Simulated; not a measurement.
# Se4Na6Au2, PBE: a self-consistent calculation at fixed positions

Program: an electronic-structure code (development build), plane waves with its own PAW datasets. The cell is a known structure type with other elements put in, at an estimated volume. It was generated, and needn't be a real material.

## Input

Lengths are in Å, energies in eV and positions fractional. Keys for the starting density, mixing and convergence are left out.

```yaml
crystal:
  lattice:
    - [3.889996, 2.24589, 5.67178]
    - [-3.889996, 2.24589, 5.67178]
    - [0.0, -4.491779, 5.67178]
  atoms:
    - { symbol: Se, position: [0.138, 0.138, 0.138] }
    - { symbol: Se, position: [0.362, 0.362, 0.362] }
    - { symbol: Se, position: [0.862, 0.862, 0.862] }
    - { symbol: Se, position: [0.638, 0.638, 0.638] }
    - { symbol: Na, position: [0.97, 0.53, 0.25] }
    - { symbol: Na, position: [0.25, 0.97, 0.53] }
    - { symbol: Na, position: [0.53, 0.25, 0.97] }
    - { symbol: Na, position: [0.03, 0.47, 0.75] }
    - { symbol: Na, position: [0.75, 0.03, 0.47] }
    - { symbol: Na, position: [0.47, 0.75, 0.03] }
    - { symbol: Au, position: [0.0, 0.0, 0.0] }
    - { symbol: Au, position: [0.5, 0.5, 0.5] }
kpoints:
  mp_grid: { grid: [3, 3, 3], shift: [0.5, 0.5, 0.5] }
magnetization:
  spin_polarized: false
scf:
  occupations: { method: fermi_dirac, width: 0.1421 }
  lower_state_search: "off"
hamiltonian:
  pseudopotentials: { kind: paw }
  xc: pbe
basis:
  ecutwfc: 420
```

## Result

- Free energy: -57103.8539 eV per cell, -4758.6545 eV per atom (its zero depends on the PAW datasets)
- Energy extrapolated to zero smearing: -57103.8538 eV per cell
- Valence electrons: 156
- k-points at the start of the run: 6
- Spin: not polarised

Electrons near each atom are the smooth valence density's integral over a sphere (radii in Å: Se 1.40, Na 1.40, Au 1.40). The spheres may overlap, only waves up to 11 Å⁻¹ are summed, and the values aren't ionic charges.

| Atom | Electrons |
|---|---|
| Se 1 | 15.19 |
| Se 2 | 15.19 |
| Se 3 | 15.19 |
| Se 4 | 15.19 |
| Na 5 | 8.28 |
| Na 6 | 8.28 |
| Na 7 | 8.28 |
| Na 8 | 8.28 |
| Na 9 | 8.28 |
| Na 10 | 8.28 |
| Au 11 | 18.01 |
| Au 12 | 18.01 |

Long-wave Fourier components of the smooth valence density, as the integral over the cell of the density times exp(-iG·r), in electrons:

| h k l | d, Å | Re | Im |
|---|---|---|---|
| 1 0 1 | 5.282 | 13.2 | 0.00 |
| 1 1 0 | 5.282 | 13.2 | 0.00 |
| 0 1 1 | 5.282 | 13.2 | 0.00 |
| 1 -1 0 | 3.890 | 59.6 | 0.00 |
| 0 1 -1 | 3.890 | 59.6 | 0.00 |
| 1 0 -1 | 3.890 | 59.6 | 0.00 |
| 2 1 1 | 3.597 | -10.5 | 0.00 |
| 1 1 2 | 3.597 | -10.5 | 0.00 |
| 1 2 1 | 3.597 | -10.5 | 0.00 |
| 2 0 1 | 3.208 | 31.9 | 0.00 |
| 2 1 0 | 3.208 | -31.9 | 0.00 |
| 0 2 1 | 3.208 | -31.9 | 0.00 |
| 1 2 0 | 3.208 | 31.9 | 0.00 |
| 0 1 2 | 3.208 | 31.9 | 0.00 |

This state isn't known to be the ground state.
